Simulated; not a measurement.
# Cs8Au8Te8, RPBE: a self-consistent calculation at fixed positions

Program: an electronic-structure code (development build), plane waves with its own PAW datasets. The cell is strained, with displaced atoms. It was generated, and needn't be a real material.

## Input

Lengths are in Å, energies in eV and positions fractional. Keys for the starting density, mixing and convergence are left out.

```yaml
crystal:
  lattice:
    - [5.953987, 5.209406, -0.028401]
    - [-6.186128, 5.441832, 6.846361]
    - [6.143274, -5.468342, 6.828939]
  atoms:
    - { symbol: Cs, position: [0.36483, 0.413583, 0.295763] }
    - { symbol: Cs, position: [0.36629, 0.905139, 0.805868] }
    - { symbol: Cs, position: [0.86945, 0.65878, 0.047966] }
    - { symbol: Cs, position: [0.88527, 0.167312, 0.532401] }
    - { symbol: Cs, position: [0.124413, 0.844208, 0.479839] }
    - { symbol: Cs, position: [0.100075, 0.316233, 0.97415] }
    - { symbol: Cs, position: [0.64301, 0.099733, 0.219419] }
    - { symbol: Cs, position: [0.615813, 0.569954, 0.67825] }
    - { symbol: Au, position: [0.028633, 0.005693, 0.992664] }
    - { symbol: Au, position: [0.99346, 0.504311, 0.539409] }
    - { symbol: Au, position: [0.488223, 0.769404, 0.258635] }
    - { symbol: Au, position: [0.486414, 0.23328, 0.736124] }
    - { symbol: Au, position: [0.778023, 0.612252, 0.382497] }
    - { symbol: Au, position: [0.729704, 0.100229, 0.869346] }
    - { symbol: Au, position: [0.231783, 0.888411, 0.133794] }
    - { symbol: Au, position: [0.293608, 0.367179, 0.635859] }
    - { symbol: Te, position: [0.619181, 0.824757, 0.475086] }
    - { symbol: Te, position: [0.628045, 0.332383, 0.977599] }
    - { symbol: Te, position: [0.116638, 0.083227, 0.222074] }
    - { symbol: Te, position: [0.111143, 0.577403, 0.712347] }
    - { symbol: Te, position: [0.886986, 0.417554, 0.279276] }
    - { symbol: Te, position: [0.873129, 0.907709, 0.803726] }
    - { symbol: Te, position: [0.378979, 0.675597, 0.06254] }
    - { symbol: Te, position: [0.403376, 0.190842, 0.532247] }
kpoints:
  mp_grid: { grid: [3, 2, 2], shift: [0.5, 0.5, 0.5] }
magnetization:
  spin_polarized: false
scf:
  occupations: { method: fermi_dirac, width: 0.0215 }
  lower_state_search: "off"
hamiltonian:
  pseudopotentials: { kind: paw }
  xc: rpbe
basis:
  ecutwfc: 420
```

## Result

- Free energy: -206670.8491 eV per cell, -8611.2854 eV per atom (its zero depends on the PAW datasets)
- Energy extrapolated to zero smearing: -206670.8491 eV per cell
- Valence electrons: 352
- k-points at the start of the run: 6
- Spin: not polarised

Electrons near each atom are the smooth valence density's integral over a sphere (radii in Å: Cs 1.40, Au 1.40, Te 1.40). The spheres may overlap, only waves up to 11 Å⁻¹ are summed, and the values aren't ionic charges.

| Atom | Electrons |
|---|---|
| Cs 1 | 6.71 |
| Cs 2 | 6.72 |
| Cs 3 | 6.71 |
| Cs 4 | 6.71 |
| Cs 5 | 6.71 |
| Cs 6 | 6.72 |
| Cs 7 | 6.72 |
| Cs 8 | 6.73 |
| Au 9 | 18.03 |
| Au 10 | 18.25 |
| Au 11 | 18.08 |
| Au 12 | 18.10 |
| Au 13 | 18.02 |
| Au 14 | 17.98 |
| Au 15 | 18.08 |
| Au 16 | 18.23 |
| Te 17 | 14.22 |
| Te 18 | 14.13 |
| Te 19 | 14.40 |
| Te 20 | 14.67 |
| Te 21 | 14.31 |
| Te 22 | 14.38 |
| Te 23 | 14.37 |
| Te 24 | 14.76 |

Long-wave Fourier components of the smooth valence density, as the integral over the cell of the density times exp(-iG·r), in electrons:

| h k l | d, Å | Re | Im |
|---|---|---|---|
| 0 1 0 | 10.491 | 3.76 | -2.60 |
| 0 0 1 | 10.478 | -4.03 | 1.32 |
| 0 1 -1 | 8.165 | 9.14 | 2.78 |
| 1 0 0 | 7.847 | -0.35 | -1.52 |
| 0 1 1 | 6.838 | 90.8 | -1.04 |
| 1 -1 0 | 6.564 | -1.77 | -12.3 |
| 1 0 1 | 6.524 | 4.94 | -6.62 |
| 1 0 -1 | 6.063 | 9.89 | -0.26 |
| 1 -1 1 | 6.056 | -0.49 | 7.66 |
| 1 1 0 | 6.036 | -3.74 | 2.01 |
| 1 1 -1 | 5.329 | 184 | 3.69 |
| 0 2 0 | 5.245 | 2.21 | 2.74 |
| 0 0 2 | 5.239 | -2.23 | -13.6 |
| 1 -1 -1 | 5.173 | -2.58 | -0.11 |

This state isn't known to be the ground state.
